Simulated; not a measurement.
# NiAsF4, a composed functional: a self-consistent calculation at fixed positions

Program: an electronic-structure code (development build), plane waves with its own PAW datasets. The cell is a known structure type with other elements put in, at an estimated volume. It was generated, and needn't be a real material.

## Input

Lengths are in Å, energies in eV and positions fractional. Keys for the starting density, mixing and convergence are left out.

```yaml
crystal:
  lattice:
    - [-2.54067386, 2.54067386, 3.44287237]
    - [2.54067386, -2.54067386, 3.44287237]
    - [2.54067386, 2.54067386, -3.44287237]
  atoms:
    - { symbol: Ni, position: [0.0, 0.0, 0.0], spin: 2.0 }
    - { symbol: As, position: [0.25, 0.75, 0.5] }
    - { symbol: F, position: [0.389, 0.35, 0.503] }
    - { symbol: F, position: [0.65, 0.153, 0.039] }
    - { symbol: F, position: [0.847, 0.886, 0.497] }
    - { symbol: F, position: [0.114, 0.611, 0.961] }
kpoints:
  mp_grid: { grid: [5, 5, 5], shift: [0, 0, 0] }
magnetization:
  spin_polarized: true
scf:
  occupations: { method: fermi_dirac, width: 0.0365 }
hamiltonian:
  pseudopotentials: { kind: paw }
  xc: { preset: r2scan0, exx: 0.348 }
basis:
  ecutwfc: 500
```

## Result

- Free energy: -13939.2396 eV per cell, -2323.2066 eV per atom (its zero depends on the PAW datasets)
- Energy extrapolated to zero smearing: -13939.2396 eV per cell
- Valence electrons: 61
- k-points at the start of the run: 21
- Spin: collinear
- Total spin moment of the cell: about 1.0 μB

Electrons near each atom are the smooth valence density's integral over a sphere (radii in Å: Ni 1.38, As 1.40, F 0.96). The spheres may overlap, only waves up to 11 Å⁻¹ are summed, and the values aren't ionic charges. The spin moments are the program's own, from other spheres that don't overlap.

| Atom | Electrons | Spin moment, μB |
|---|---|---|
| Ni 1 | 17.24 | 1.79 |
| As 2 | 13.56 | -0.30 |
| F 3 | 6.73 | -0.01 |
| F 4 | 6.73 | -0.02 |
| F 5 | 6.73 | -0.01 |
| F 6 | 6.73 | -0.02 |

Long-wave Fourier components of the smooth valence density, as its integral over the cell times exp(-iG·r), in electrons:

| h k l | d, Å | Re | Im |
|---|---|---|---|
| 1 0 0 | 4.089 | 14.7 | -9.39 |
| 0 1 0 | 4.089 | 14.7 | 9.35 |
| 0 1 -1 | 4.089 | 14.7 | -9.39 |
| 1 0 -1 | 4.089 | 14.7 | 9.35 |
| 0 0 1 | 3.593 | 2.99 | 0.00 |
| 1 -1 0 | 3.593 | 2.93 | 0.00 |
| 1 1 -1 | 3.443 | 5.75 | -0.03 |
| 1 -1 1 | 2.541 | 2.00 | 0.00 |
| 1 -1 -1 | 2.541 | 2.00 | 0.00 |
| 0 2 -1 | 2.486 | 20.8 | -19.3 |
| 1 1 0 | 2.486 | 20.8 | 19.2 |
| 1 1 -2 | 2.486 | 20.8 | 19.2 |
| 2 0 -1 | 2.486 | 20.8 | -19.3 |
| 0 1 -2 | 2.158 | 14.3 | 9.08 |

This state isn't known to be the ground state.
